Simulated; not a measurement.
# SbNi2Li3C6, a composed functional: a self-consistent calculation at fixed positions

Program: an electronic-structure code (development build), plane waves with its own PAW datasets. The cell is a known structure type with other elements put in, then strained and with its atoms displaced. It was generated, and needn't be a real material.

## Input

Lengths are in Å, energies in eV and positions fractional. Keys for the starting density, mixing and convergence are left out.

```yaml
crystal:
  lattice:
    - [2.568728, 4.245524, 0.013305]
    - [2.557123, -4.238817, -0.085654]
    - [1.786938, -0.051337, -4.762296]
  atoms:
    - { symbol: Sb, position: [0.956071, 0.966437, 0.053672] }
    - { symbol: Ni, position: [0.363687, 0.682067, 0.963115] }
    - { symbol: Ni, position: [0.691707, 0.297672, 0.010784] }
    - { symbol: Li, position: [0.206287, 0.86959, 0.502964] }
    - { symbol: Li, position: [0.859233, 0.175315, 0.504933] }
    - { symbol: Li, position: [0.484396, 0.518072, 0.52043] }
    - { symbol: C, position: [0.735926, 0.704195, 0.838331] }
    - { symbol: C, position: [0.247962, 0.184847, 0.234744] }
    - { symbol: C, position: [0.39957, 0.115074, 0.804142] }
    - { symbol: C, position: [0.883501, 0.590432, 0.259694] }
    - { symbol: C, position: [0.63267, 0.958485, 0.213019] }
    - { symbol: C, position: [0.15715, 0.40835, 0.740618] }
kpoints:
  mp_grid: { grid: [4, 4, 4], shift: [0.5, 0.5, 0.5] }
magnetization:
  spin_polarized: false
scf:
  occupations: { method: fermi_dirac }
  lower_state_search: "off"
hamiltonian:
  pseudopotentials: { kind: paw }
  xc:
    exchange: { pbe: { weight: 1.0, kappa: 1.003, mu: 0.2754 } }
    correlation: lda
basis:
  ecutwfc: 420
```

## Result

- Free energy: -20537.7955 eV per cell, -1711.4830 eV per atom (its zero depends on the PAW datasets)
- Energy extrapolated to zero smearing: -20537.6974 eV per cell
- Valence electrons: 84
- k-points at the start of the run: 32
- Spin: not polarised

Electrons near each atom are the smooth valence density's integral over a sphere (radii in Å: Sb 1.40, Ni 1.38, Li 1.40, C 1.06). The spheres may overlap, only waves up to 11 Å⁻¹ are summed, and the values aren't ionic charges.

| Atom | Electrons |
|---|---|
| Sb 1 | 15.59 |
| Ni 2 | 18.41 |
| Ni 3 | 19.17 |
| Li 4 | 3.81 |
| Li 5 | 3.43 |
| Li 6 | 4.60 |
| C 7 | 4.06 |
| C 8 | 3.92 |
| C 9 | 3.80 |
| C 10 | 4.00 |
| C 11 | 4.69 |
| C 12 | 3.84 |

Long-wave Fourier components of the smooth valence density, as its integral over the cell times exp(-iG·r), in electrons:

| h k l | d, Å | Re | Im |
|---|---|---|---|
| 0 0 1 | 4.736 | 38.4 | -1.56 |
| 1 -1 0 | 4.241 | -4.37 | 3.92 |
| 1 0 0 | 4.179 | -6.00 | 5.04 |
| 0 1 0 | 4.141 | 0.59 | 0.43 |
| 0 1 1 | 3.793 | -2.36 | -5.38 |
| 1 0 1 | 3.760 | 0.50 | 0.97 |
| 1 -1 -1 | 3.196 | -2.49 | 5.48 |
| 1 -1 1 | 3.124 | -11.1 | 0.87 |
| 1 0 -1 | 2.743 | -12.3 | 11.4 |
| 0 1 -1 | 2.709 | 1.85 | 7.21 |
| 1 1 1 | 2.535 | 25.2 | 2.16 |
| 2 -1 0 | 2.444 | 24.7 | -7.54 |
| 0 1 2 | 2.426 | -9.08 | -5.66 |
| 1 -2 0 | 2.421 | 23.8 | -8.55 |

This state isn't known to be the ground state.
